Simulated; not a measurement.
# AgSb2F12, PBE: a self-consistent calculation at fixed positions

Program: an electronic-structure code (development build), plane waves with its own PAW datasets. The cell is a slab in vacuum. It was generated, and needn't be a real material.

## Input

Lengths are in Å, energies in eV and positions fractional. Keys for the starting density, mixing and convergence are left out.

```yaml
crystal:
  lattice:
    - [5.430317, 0.0, 0.0]
    - [2.098796, -4.793705, 0.0]
    - [0.0, 0.0, 23.77235938]
  atoms:
    - { symbol: Ag, position: [0.876482, 0.368549, 0.62156433] }
    - { symbol: Sb, position: [0.276269, 0.645114, 0.51713236] }
    - { symbol: Sb, position: [0.007002, 0.247461, 0.35472837] }
    - { symbol: F, position: [0.491558, 0.263604, 0.51515644] }
    - { symbol: F, position: [0.826199, 0.628474, 0.35916209] }
    - { symbol: F, position: [0.578353, 0.604312, 0.5678195] }
    - { symbol: F, position: [0.237059, 0.029112, 0.66696216] }
    - { symbol: F, position: [0.994094, 0.592016, 0.48703281] }
    - { symbol: F, position: [0.295464, 0.302336, 0.38716393] }
    - { symbol: F, position: [0.411038, 0.719061, 0.45746582] }
    - { symbol: F, position: [0.87586, 0.136167, 0.4108614] }
    - { symbol: F, position: [0.155803, 0.557928, 0.5898739] }
    - { symbol: F, position: [0.66799, 0.137646, 0.64251275] }
    - { symbol: F, position: [0.109783, 0.980532, 0.53931082] }
    - { symbol: F, position: [0.219383, 0.858993, 0.33303784] }
kpoints:
  mp_grid: { grid: [4, 4, 1], shift: [0.0, 0.0, 0.0] }
magnetization:
  spin_polarized: false
scf:
  occupations: { method: fermi_dirac }
hamiltonian:
  pseudopotentials: { kind: paw }
  xc: pbe
basis:
  ecutwfc: 420
efield:
  axis: 3
  dipole_correction: true
  amplitude: -0.238
```

## Result

- Free energy: -30249.9105 eV per cell, -2016.6607 eV per atom (its zero depends on the PAW datasets)
- Energy extrapolated to zero smearing: -30249.7993 eV per cell
- Valence electrons: 133
- k-points at the start of the run: 10
- Spin: not polarised

Electrons near each atom are the smooth valence density's integral over a sphere (radii in Å: Ag 1.40, Sb 1.40, F 0.96). The spheres may overlap, only waves up to 11 Å⁻¹ are summed, and the values aren't ionic charges.

| Atom | Electrons |
|---|---|
| Ag 1 | 17.77 |
| Sb 2 | 15.41 |
| Sb 3 | 14.31 |
| F 4 | 6.75 |
| F 5 | 6.72 |
| F 6 | 6.75 |
| F 7 | 6.45 |
| F 8 | 6.78 |
| F 9 | 6.72 |
| F 10 | 6.86 |
| F 11 | 6.82 |
| F 12 | 6.72 |
| F 13 | 6.52 |
| F 14 | 6.87 |
| F 15 | 6.65 |

Long-wave Fourier components of the smooth valence density, as the integral over the cell of the density times exp(-iG·r), in electrons:

| h k l | d, Å | Re | Im |
|---|---|---|---|
| 0 0 1 | 23.772 | -104 | 1.41 |
| 0 0 2 | 11.886 | 38.5 | -5.90 |
| 0 0 3 | 7.924 | 17.2 | 12.6 |
| 0 0 4 | 5.943 | -31.0 | -16.9 |
| 1 0 0 | 4.974 | 22.6 | -13.9 |
| 1 0 1 | 4.869 | -20.4 | 5.73 |
| 1 0 -1 | 4.869 | -7.32 | 19.8 |
| 0 1 0 | 4.794 | -16.9 | -10.8 |
| 0 0 5 | 4.755 | 7.06 | 15.2 |
| 0 1 1 | 4.699 | 21.8 | 0.38 |
| 0 1 -1 | 4.699 | 14.1 | 7.25 |
| 1 0 2 | 4.589 | 2.18 | -4.66 |
| 1 0 -2 | 4.589 | -13.6 | -19.0 |
| 1 1 0 | 4.459 | 17.5 | -20.8 |

This state isn't known to be the ground state.
